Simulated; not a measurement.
# Li2Ni2Sn2, PBE: a self-consistent calculation at fixed positions

Program: an electronic-structure code (development build), plane waves with its own PAW datasets. The cell is a known structure type with other elements put in, then strained and with its atoms displaced. It was generated, and needn't be a real material.

## Input

Lengths are in Å, energies in eV and positions fractional. Keys for the starting density, mixing and convergence are left out.

```yaml
crystal:
  lattice:
    - [2.2657, 3.885963, 0.012278]
    - [-2.237037, 3.869414, -0.003634]
    - [0.020567, 0.006451, 5.862879]
  atoms:
    - { symbol: Li, position: [0.018148, 0.997384, 0.002013] }
    - { symbol: Li, position: [0.990322, 0.019727, 0.495131] }
    - { symbol: Ni, position: [0.327439, 0.34591, 0.24687] }
    - { symbol: Ni, position: [0.671954, 0.652851, 0.740325] }
    - { symbol: Sn, position: [0.664372, 0.679112, 0.255634] }
    - { symbol: Sn, position: [0.332179, 0.333448, 0.754767] }
kpoints:
  mp_grid: { grid: [5, 5, 3], shift: [0.5, 0.5, 0.0] }
magnetization:
  spin_polarized: false
scf:
  occupations: { method: fermi_dirac }
  lower_state_search: "off"
hamiltonian:
  pseudopotentials: { kind: paw }
  xc: pbe
basis:
  ecutwfc: 420
```

## Result

- Free energy: -24139.0304 eV per cell, -4023.1717 eV per atom (its zero depends on the PAW datasets)
- Energy extrapolated to zero smearing: -24138.9921 eV per cell
- Valence electrons: 70
- k-points at the start of the run: 38
- Spin: not polarised

Electrons near each atom are the smooth valence density's integral over a sphere (radii in Å: Li 1.40, Ni 1.38, Sn 1.40). The spheres may overlap, only waves up to 11 Å⁻¹ are summed, and the values aren't ionic charges.

| Atom | Electrons |
|---|---|
| Li 1 | 2.72 |
| Li 2 | 2.73 |
| Ni 3 | 17.49 |
| Ni 4 | 17.49 |
| Sn 5 | 12.33 |
| Sn 6 | 12.33 |

Long-wave Fourier components of the smooth valence density, as its integral over the cell times exp(-iG·r), in electrons:

| h k l | d, Å | Re | Im |
|---|---|---|---|
| 0 0 1 | 5.863 | -0.75 | -0.14 |
| 1 0 0 | 3.906 | -19.9 | -0.25 |
| 0 1 0 | 3.881 | -22.1 | 0.06 |
| 1 1 0 | 3.878 | -20.0 | -0.14 |
| 1 0 1 | 3.262 | -9.64 | -1.81 |
| 0 1 -1 | 3.244 | 8.21 | -0.39 |
| 1 0 -1 | 3.240 | 10.2 | -1.89 |
| 1 1 1 | 3.237 | 10.7 | 1.93 |
| 1 1 -1 | 3.231 | -10.1 | 0.93 |
| 0 1 1 | 3.229 | -7.51 | -1.93 |
| 0 0 2 | 2.931 | -39.2 | -1.07 |
| 1 0 2 | 2.353 | 21.5 | 0.62 |
| 0 1 -2 | 2.345 | 21.8 | -1.04 |
| 1 1 2 | 2.341 | 19.9 | 0.02 |

This state isn't known to be the ground state.
